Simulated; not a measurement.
# Br2Cu4Cl6, PBE: a self-consistent calculation at fixed positions

Program: an electronic-structure code (development build), plane waves with its own PAW datasets. The cell is a known structure type with other elements put in, then strained and with its atoms displaced. It was generated, and needn't be a real material.

## Input

Lengths are in Å, energies in eV and positions fractional. Keys for the starting density, mixing and convergence are left out.

```yaml
crystal:
  lattice:
    - [4.630626, 5.805653, 0.025857]
    - [4.669482, -5.836701, 0.017081]
    - [-0.025291, -0.00413, -5.476357]
  atoms:
    - { symbol: Br, position: [0.67632, 0.317771, 0.735764] }
    - { symbol: Br, position: [0.288519, 0.673422, 0.204529] }
    - { symbol: Cu, position: [0.838078, 0.843706, 0.988503] }
    - { symbol: Cu, position: [0.174967, 0.171911, 0.511913] }
    - { symbol: Cu, position: [0.155997, 0.165924, 0.007515] }
    - { symbol: Cu, position: [0.855868, 0.821745, 0.477838] }
    - { symbol: Cl, position: [0.113262, 0.912722, 0.772569] }
    - { symbol: Cl, position: [0.867925, 0.124325, 0.230879] }
    - { symbol: Cl, position: [0.591537, 0.835127, 0.74919] }
    - { symbol: Cl, position: [0.381765, 0.144224, 0.259195] }
    - { symbol: Cl, position: [0.837567, 0.618719, 0.239708] }
    - { symbol: Cl, position: [0.164176, 0.408578, 0.755853] }
kpoints:
  mp_grid: { grid: [3, 3, 4], shift: [0.5, 0.0, 0.0] }
magnetization:
  spin_polarized: false
scf:
  occupations: { method: fermi_dirac }
  lower_state_search: "off"
hamiltonian:
  pseudopotentials: { kind: paw }
  xc: pbe
basis:
  ecutwfc: 420
```

## Result

- Free energy: -38545.8021 eV per cell, -3212.1502 eV per atom (its zero depends on the PAW datasets)
- Energy extrapolated to zero smearing: -38545.4700 eV per cell
- Valence electrons: 132
- k-points at the start of the run: 19
- Spin: not polarised

Electrons near each atom are the smooth valence density's integral over a sphere (radii in Å: Br 1.40, Cu 1.40, Cl 1.28). The spheres may overlap, only waves up to 11 Å⁻¹ are summed, and the values aren't ionic charges.

| Atom | Electrons |
|---|---|
| Br 1 | 5.82 |
| Br 2 | 5.82 |
| Cu 3 | 18.69 |
| Cu 4 | 18.65 |
| Cu 5 | 18.68 |
| Cu 6 | 18.69 |
| Cl 7 | 6.29 |
| Cl 8 | 6.17 |
| Cl 9 | 6.15 |
| Cl 10 | 6.27 |
| Cl 11 | 6.40 |
| Cl 12 | 6.19 |

Long-wave Fourier components of the smooth valence density, as its integral over the cell times exp(-iG·r), in electrons:

| h k l | d, Å | Re | Im |
|---|---|---|---|
| 0 1 0 | 7.290 | 36.8 | -0.26 |
| 1 0 0 | 7.242 | 39.8 | -2.26 |
| 1 -1 0 | 5.821 | 65.1 | -2.49 |
| 0 0 1 | 5.476 | 2.88 | -0.47 |
| 1 1 0 | 4.650 | -30.8 | 1.60 |
| 0 1 -1 | 4.392 | 1.21 | 1.48 |
| 1 0 -1 | 4.385 | -0.53 | 2.66 |
| 0 1 1 | 4.365 | 4.02 | 0.62 |
| 1 0 1 | 4.351 | 3.73 | -1.11 |
| 1 -1 -1 | 3.992 | 4.25 | 5.94 |
| 1 -1 1 | 3.986 | -4.13 | 6.84 |
| 0 2 0 | 3.645 | -35.7 | -1.42 |
| 2 0 0 | 3.621 | -32.9 | 1.22 |
| 1 -2 0 | 3.590 | 31.6 | -2.46 |

This state isn't known to be the ground state.
